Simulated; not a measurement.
# Al4O6, PBE: a self-consistent calculation at fixed positions

Program: an electronic-structure code (development build), plane waves with its own PAW datasets. The cell is strained, with displaced atoms. It was generated, and needn't be a real material.

## Input

Lengths are in Å, energies in eV and positions fractional. Keys for the starting density, mixing and convergence are left out.

```yaml
crystal:
  lattice:
    - [2.314795, 4.2329, -0.090083]
    - [-2.313765, 4.232306, -0.083821]
    - [-0.00604, -2.913074, 4.28498]
  atoms:
    - { symbol: Al, position: [0.336489, 0.378171, 0.063849] }
    - { symbol: Al, position: [0.14915, 0.146434, 0.437597] }
    - { symbol: Al, position: [0.632943, 0.662425, 0.94935] }
    - { symbol: Al, position: [0.869983, 0.849713, 0.576487] }
    - { symbol: O, position: [0.944552, 0.556088, 0.760991] }
    - { symbol: O, position: [0.227863, 0.92917, 0.732589] }
    - { symbol: O, position: [0.569905, 0.232021, 0.764772] }
    - { symbol: O, position: [0.072293, 0.444623, 0.253436] }
    - { symbol: O, position: [0.737069, 0.069873, 0.249998] }
    - { symbol: O, position: [0.443265, 0.743948, 0.262165] }
kpoints:
  mp_grid: { grid: [5, 5, 4], shift: [0.0, 0.5, 0.0] }
magnetization:
  spin_polarized: false
scf:
  occupations: { method: fermi_dirac }
  lower_state_search: "off"
hamiltonian:
  pseudopotentials: { kind: paw }
  xc: pbe
basis:
  ecutwfc: 420
```

## Result

- Free energy: -5568.4801 eV per cell, -556.8480 eV per atom (its zero depends on the PAW datasets)
- Energy extrapolated to zero smearing: -5568.4801 eV per cell
- Valence electrons: 48
- k-points at the start of the run: 51
- Spin: not polarised

Electrons near each atom are the smooth valence density's integral over a sphere (radii in Å: Al 1.40, O 0.95). The spheres may overlap, only waves up to 11 Å⁻¹ are summed, and the values aren't ionic charges.

| Atom | Electrons |
|---|---|
| Al 1 | 4.56 |
| Al 2 | 3.93 |
| Al 3 | 3.81 |
| Al 4 | 4.51 |
| O 5 | 5.93 |
| O 6 | 5.98 |
| O 7 | 5.92 |
| O 8 | 5.93 |
| O 9 | 5.92 |
| O 10 | 5.97 |

Long-wave Fourier components of the smooth valence density, as its integral over the cell times exp(-iG·r), in electrons:

| h k l | d, Å | Re | Im |
|---|---|---|---|
| 0 0 1 | 4.224 | -0.17 | -0.04 |
| 1 1 -1 | 4.064 | -0.51 | 0.59 |
| 0 1 0 | 3.847 | 0.00 | 0.24 |
| 1 0 0 | 3.842 | 0.35 | -0.28 |
| 1 0 -1 | 3.455 | -2.81 | -0.49 |
| 1 1 0 | 3.451 | -2.59 | 1.25 |
| 0 1 -1 | 3.447 | -3.58 | -1.64 |
| 1 1 -2 | 2.589 | 1.82 | -0.29 |
| 0 1 1 | 2.476 | 0.76 | -0.07 |
| 1 0 1 | 2.471 | 1.32 | 2.03 |
| 2 1 -1 | 2.408 | -12.0 | -0.79 |
| 1 2 -1 | 2.408 | -9.02 | -0.81 |
| 1 -1 0 | 2.314 | -11.2 | 0.34 |
| 1 0 -2 | 2.172 | 0.68 | 0.61 |

This state isn't known to be the ground state.
